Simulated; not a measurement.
# Ba2Zn2S2O2Mg, r2SCAN: a self-consistent calculation at fixed positions

Program: an electronic-structure code (development build), plane waves with its own PAW datasets. The cell is a crystal's, with a point defect. It was generated, and needn't be a real material.

## Input

Lengths are in Å, energies in eV and positions fractional. Keys for the starting density, mixing and convergence are left out.

```yaml
crystal:
  lattice:
    - [4.082224, 0.075293, 0.006922]
    - [1.91897, -6.771546, 0.030639]
    - [-0.010688, 0.025869, -6.698122]
  atoms:
    - { symbol: Ba, position: [0.401776, 0.232467, 0.736293] }
    - { symbol: Ba, position: [0.636717, 0.785089, 0.243324] }
    - { symbol: Zn, position: [0.075742, 0.81241, 0.753234] }
    - { symbol: Zn, position: [0.88408, 0.216446, 0.259834] }
    - { symbol: S, position: [0.672201, 0.634665, 0.735762] }
    - { symbol: S, position: [0.336658, 0.364475, 0.240864] }
    - { symbol: O, position: [0.958016, 0.996465, 0.948666] }
    - { symbol: O, position: [0.092525, 0.021842, 0.529294] }
    - { symbol: Mg, position: [0.830186, 0.395508, 0.986315] }
kpoints:
  mp_grid: { grid: [5, 3, 3], shift: [0.0, 0.0, 0.5] }
magnetization:
  spin_polarized: false
scf:
  occupations: { method: fermi_dirac, width: 0.0348 }
  lower_state_search: "off"
hamiltonian:
  pseudopotentials: { kind: paw }
  xc: r2scan
basis:
  ecutwfc: 500
```

## Result

- Free energy: -23459.8321 eV per cell, -2606.6480 eV per atom (its zero depends on the PAW datasets)
- Energy extrapolated to zero smearing: -23459.8240 eV per cell
- Valence electrons: 78
- k-points at the start of the run: 23
- Spin: not polarised

Electrons near each atom are the smooth valence density's integral over a sphere (radii in Å: Ba 1.40, Zn 1.40, S 1.32, O 0.95, Mg 1.40). The spheres may overlap, only waves up to 11 Å⁻¹ are summed, and the values aren't ionic charges.

| Atom | Electrons |
|---|---|
| Ba 1 | 7.42 |
| Ba 2 | 7.32 |
| Zn 3 | 11.79 |
| Zn 4 | 11.51 |
| S 5 | 5.44 |
| S 6 | 5.46 |
| O 7 | 5.62 |
| O 8 | 5.56 |
| Mg 9 | 9.39 |

Long-wave Fourier components of the smooth valence density, as its integral over the cell times exp(-iG·r), in electrons:

| h k l | d, Å | Re | Im |
|---|---|---|---|
| 0 1 0 | 6.806 | 6.58 | -7.06 |
| 0 0 1 | 6.698 | 7.86 | 3.72 |
| 0 1 -1 | 4.793 | 6.63 | -6.44 |
| 0 1 1 | 4.755 | -20.0 | 0.10 |
| 1 0 0 | 3.948 | 17.6 | 8.46 |
| 1 1 0 | 3.870 | 14.9 | -7.84 |
| 0 2 0 | 3.403 | -11.7 | 9.63 |
| 1 0 -1 | 3.403 | -5.51 | 6.61 |
| 1 0 1 | 3.400 | 13.6 | 13.2 |
| 1 1 -1 | 3.359 | 11.0 | -4.89 |
| 0 0 2 | 3.349 | -16.2 | 1.88 |
| 1 1 1 | 3.343 | -7.47 | 0.26 |
| 1 -1 0 | 3.090 | 6.47 | -5.29 |
| 0 2 -1 | 3.043 | 4.30 | 5.27 |

This state isn't known to be the ground state.
